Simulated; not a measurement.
# TeRhAl4Si2, PBE: a self-consistent calculation at fixed positions

Program: an electronic-structure code (development build), plane waves with its own PAW datasets. The cell is a known structure type with other elements put in, at an estimated volume. It was generated, and needn't be a real material.

## Input

Lengths are in Å, energies in eV and positions fractional. Keys for the starting density, mixing and convergence are left out.

```yaml
crystal:
  lattice:
    - [4.22914, 0.0, 0.0]
    - [0.0, 4.22914, 0.0]
    - [0.0, 0.0, 8.394479]
  atoms:
    - { symbol: Te, position: [0.0, 0.0, 0.5] }
    - { symbol: Rh, position: [0.0, 0.0, 0.0] }
    - { symbol: Al, position: [0.0, 0.5, 0.168] }
    - { symbol: Al, position: [0.5, 0.0, 0.168] }
    - { symbol: Al, position: [0.0, 0.5, 0.832] }
    - { symbol: Al, position: [0.5, 0.0, 0.832] }
    - { symbol: Si, position: [0.5, 0.5, 0.3574] }
    - { symbol: Si, position: [0.5, 0.5, 0.6426] }
kpoints:
  mp_grid: { grid: [4, 4, 2], shift: [0.5, 0.5, 0.0] }
magnetization:
  spin_polarized: false
scf:
  occupations: { method: fermi_dirac }
  lower_state_search: "off"
hamiltonian:
  pseudopotentials: { kind: paw }
  xc: pbe
basis:
  ecutwfc: 420
```

## Result

- Free energy: -16805.5931 eV per cell, -2100.6991 eV per atom (its zero depends on the PAW datasets)
- Energy extrapolated to zero smearing: -16805.5325 eV per cell
- Valence electrons: 53
- k-points at the start of the run: 6
- Spin: not polarised

Electrons near each atom are the smooth valence density's integral over a sphere (radii in Å: Te 1.40, Rh 1.40, Al 1.40, Si 1.40). The spheres may overlap, only waves up to 11 Å⁻¹ are summed, and the values aren't ionic charges.

| Atom | Electrons |
|---|---|
| Te 1 | 13.97 |
| Rh 2 | 16.61 |
| Al 3 | 2.15 |
| Al 4 | 2.15 |
| Al 5 | 2.15 |
| Al 6 | 2.15 |
| Si 7 | 3.30 |
| Si 8 | 3.30 |

Long-wave Fourier components of the smooth valence density, as its integral over the cell times exp(-iG·r), in electrons:

| h k l | d, Å | Re | Im |
|---|---|---|---|
| 0 0 1 | 8.395 | 1.80 | 0.00 |
| 0 1 0 | 4.229 | 21.1 | 0.00 |
| 1 0 0 | 4.229 | 21.1 | 0.00 |
| 0 0 2 | 4.197 | 21.7 | 0.00 |
| 0 1 1 | 3.777 | 3.72 | 0.00 |
| 0 1 -1 | 3.777 | 3.72 | 0.00 |
| 1 0 1 | 3.777 | 3.72 | 0.00 |
| 1 0 -1 | 3.777 | 3.72 | 0.00 |
| 1 1 0 | 2.990 | 20.3 | 0.00 |
| 1 -1 0 | 2.990 | 20.3 | 0.00 |
| 0 1 2 | 2.979 | 20.4 | 0.00 |
| 0 1 -2 | 2.979 | 20.4 | 0.00 |
| 1 0 2 | 2.979 | 20.4 | 0.00 |
| 1 0 -2 | 2.979 | 20.4 | 0.00 |

This state isn't known to be the ground state.
